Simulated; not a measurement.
# Tl8Y4, a composed functional: a self-consistent calculation at fixed positions

Program: an electronic-structure code (development build), plane waves with its own PAW datasets. The cell is a known structure type with other elements put in, at an estimated volume. It was generated, and needn't be a real material.

## Input

Lengths are in Å, energies in eV and positions fractional. Keys for the starting density, mixing and convergence are left out.

```yaml
crystal:
  lattice:
    - [7.703911, 0.0, 0.0]
    - [0.0, 7.795864, 0.0]
    - [-3.741423, 0.0, 6.850875]
  atoms:
    - { symbol: Tl, position: [0.453, 0.402, 0.256] }
    - { symbol: Tl, position: [0.547, 0.902, 0.244] }
    - { symbol: Tl, position: [0.547, 0.598, 0.744] }
    - { symbol: Tl, position: [0.453, 0.098, 0.756] }
    - { symbol: "Y", position: [0.238, 0.1286, 0.9848] }
    - { symbol: "Y", position: [0.762, 0.6286, 0.5152] }
    - { symbol: "Y", position: [0.762, 0.8714, 0.0152] }
    - { symbol: "Y", position: [0.238, 0.3714, 0.4848] }
    - { symbol: Tl, position: [0.994, 0.165, 0.172] }
    - { symbol: Tl, position: [0.006, 0.665, 0.328] }
    - { symbol: Tl, position: [0.006, 0.835, 0.828] }
    - { symbol: Tl, position: [0.994, 0.335, 0.672] }
kpoints:
  mp_grid: { grid: [3, 3, 3], shift: [0.0, 0.0, 0.0] }
magnetization:
  spin_polarized: false
scf:
  occupations: { method: fermi_dirac, width: 0.0393 }
  lower_state_search: "off"
hamiltonian:
  pseudopotentials: { kind: paw }
  xc: { exchange: rpw86, correlation: pbe }
basis:
  ecutwfc: 420
```

## Result

- Free energy: -107755.6766 eV per cell, -8979.6397 eV per atom (its zero depends on the PAW datasets)
- Energy extrapolated to zero smearing: -107755.6477 eV per cell
- Valence electrons: 148
- k-points at the start of the run: 10
- Spin: not polarised

Electrons near each atom are the smooth valence density's integral over a sphere (radii in Å: Tl 1.40, Y 1.40). The spheres may overlap, only waves up to 11 Å⁻¹ are summed, and the values aren't ionic charges.

| Atom | Electrons |
|---|---|
| Tl 1 | 11.37 |
| Tl 2 | 11.37 |
| Tl 3 | 11.37 |
| Tl 4 | 11.37 |
| Y 5 | 9.10 |
| Y 6 | 9.10 |
| Y 7 | 9.10 |
| Y 8 | 9.10 |
| Tl 9 | 11.43 |
| Tl 10 | 11.43 |
| Tl 11 | 11.43 |
| Tl 12 | 11.43 |

Long-wave Fourier components of the smooth valence density, as its integral over the cell times exp(-iG·r), in electrons:

| h k l | d, Å | Re | Im |
|---|---|---|---|
| 1 0 0 | 6.761 | 4.72 | 0.00 |
| 0 1 1 | 5.146 | 33.5 | 0.00 |
| 0 1 -1 | 5.146 | 33.5 | 0.00 |
| 1 1 0 | 5.108 | -28.9 | 0.00 |
| 1 -1 0 | 5.108 | 28.9 | 0.00 |
| 1 1 -1 | 5.068 | -2.22 | 0.00 |
| 1 -1 -1 | 5.068 | -2.22 | 0.00 |
| 1 0 -2 | 3.901 | 8.91 | 0.00 |
| 0 2 0 | 3.898 | -6.34 | 0.00 |
| 1 1 1 | 3.528 | 17.8 | 0.00 |
| 1 -1 1 | 3.528 | 17.8 | 0.00 |
| 1 1 -2 | 3.489 | 11.3 | 0.00 |
| 1 -1 -2 | 3.489 | -11.3 | 0.00 |
| 2 1 -1 | 3.453 | 4.86 | 0.00 |

This state isn't known to be the ground state.
